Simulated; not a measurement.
# Ce4Os2Si6, r2SCAN: a self-consistent calculation at fixed positions

Program: an electronic-structure code (development build), plane waves with its own PAW datasets. The cell is a known structure type with other elements put in, at an estimated volume. It was generated, and needn't be a real material.

## Input

Lengths are in Å, energies in eV and positions fractional. Keys for the starting density, mixing and convergence are left out.

```yaml
crystal:
  lattice:
    - [8.103596, 0.0, 0.0]
    - [-4.051798, 7.01792, 0.0]
    - [0.0, 0.0, 4.196791]
  atoms:
    - { symbol: Ce, position: [0.0, 0.0, 0.0] }
    - { symbol: Ce, position: [0.5, 0.0, 0.0] }
    - { symbol: Ce, position: [0.5, 0.5, 0.0] }
    - { symbol: Ce, position: [0.0, 0.5, 0.0] }
    - { symbol: Os, position: [0.3333, 0.6667, 0.5] }
    - { symbol: Os, position: [0.6666, 0.3333, 0.5] }
    - { symbol: Si, position: [0.1702, 0.3403, 0.5] }
    - { symbol: Si, position: [0.8299, 0.1702, 0.5] }
    - { symbol: Si, position: [0.6597, 0.8299, 0.5] }
    - { symbol: Si, position: [0.8298, 0.6597, 0.5] }
    - { symbol: Si, position: [0.1701, 0.8298, 0.5] }
    - { symbol: Si, position: [0.3403, 0.1701, 0.5] }
kpoints:
  mp_grid: { grid: [3, 3, 4], shift: [0.0, 0.0, 0.0] }
magnetization:
  spin_polarized: false
scf:
  occupations: { method: fermi_dirac }
  lower_state_search: standard
hamiltonian:
  pseudopotentials: { kind: paw }
  xc: r2scan
basis:
  ecutwfc: 500
```

## Result

- Free energy: -52997.0871 eV per cell, -4416.4239 eV per atom (its zero depends on the PAW datasets)
- Energy extrapolated to zero smearing: -52996.8542 eV per cell
- Valence electrons: 104
- k-points at the start of the run: 15
- Spin: not polarised

Electrons near each atom are the smooth valence density's integral over a sphere (radii in Å: Ce 1.40, Os 1.40, Si 1.40). The spheres may overlap, only waves up to 11 Å⁻¹ are summed, and the values aren't ionic charges.

| Atom | Electrons |
|---|---|
| Ce 1 | 9.31 |
| Ce 2 | 9.32 |
| Ce 3 | 9.32 |
| Ce 4 | 9.32 |
| Os 5 | 15.26 |
| Os 6 | 15.26 |
| Si 7 | 3.79 |
| Si 8 | 3.79 |
| Si 9 | 3.79 |
| Si 10 | 3.79 |
| Si 11 | 3.79 |
| Si 12 | 3.79 |

Long-wave Fourier components of the smooth valence density, as its integral over the cell times exp(-iG·r), in electrons:

| h k l | d, Å | Re | Im |
|---|---|---|---|
| 0 1 0 | 7.018 | -11.7 | 0.00 |
| 1 0 0 | 7.018 | -11.7 | 0.00 |
| 1 -1 0 | 7.018 | -11.7 | 0.00 |
| 0 0 1 | 4.197 | -8.38 | 0.00 |
| 1 1 0 | 4.052 | 19.4 | 0.01 |
| 1 -2 0 | 4.052 | 19.4 | 0.01 |
| 2 -1 0 | 4.052 | 19.4 | 0.01 |
| 0 1 1 | 3.602 | 9.43 | 0.00 |
| 0 1 -1 | 3.602 | 9.43 | 0.00 |
| 1 0 1 | 3.602 | 9.44 | 0.00 |
| 1 0 -1 | 3.602 | 9.44 | 0.00 |
| 1 -1 1 | 3.602 | 9.44 | 0.00 |
| 1 -1 -1 | 3.602 | 9.44 | 0.00 |
| 0 2 0 | 3.509 | 7.57 | 0.00 |

This state isn't known to be the ground state.
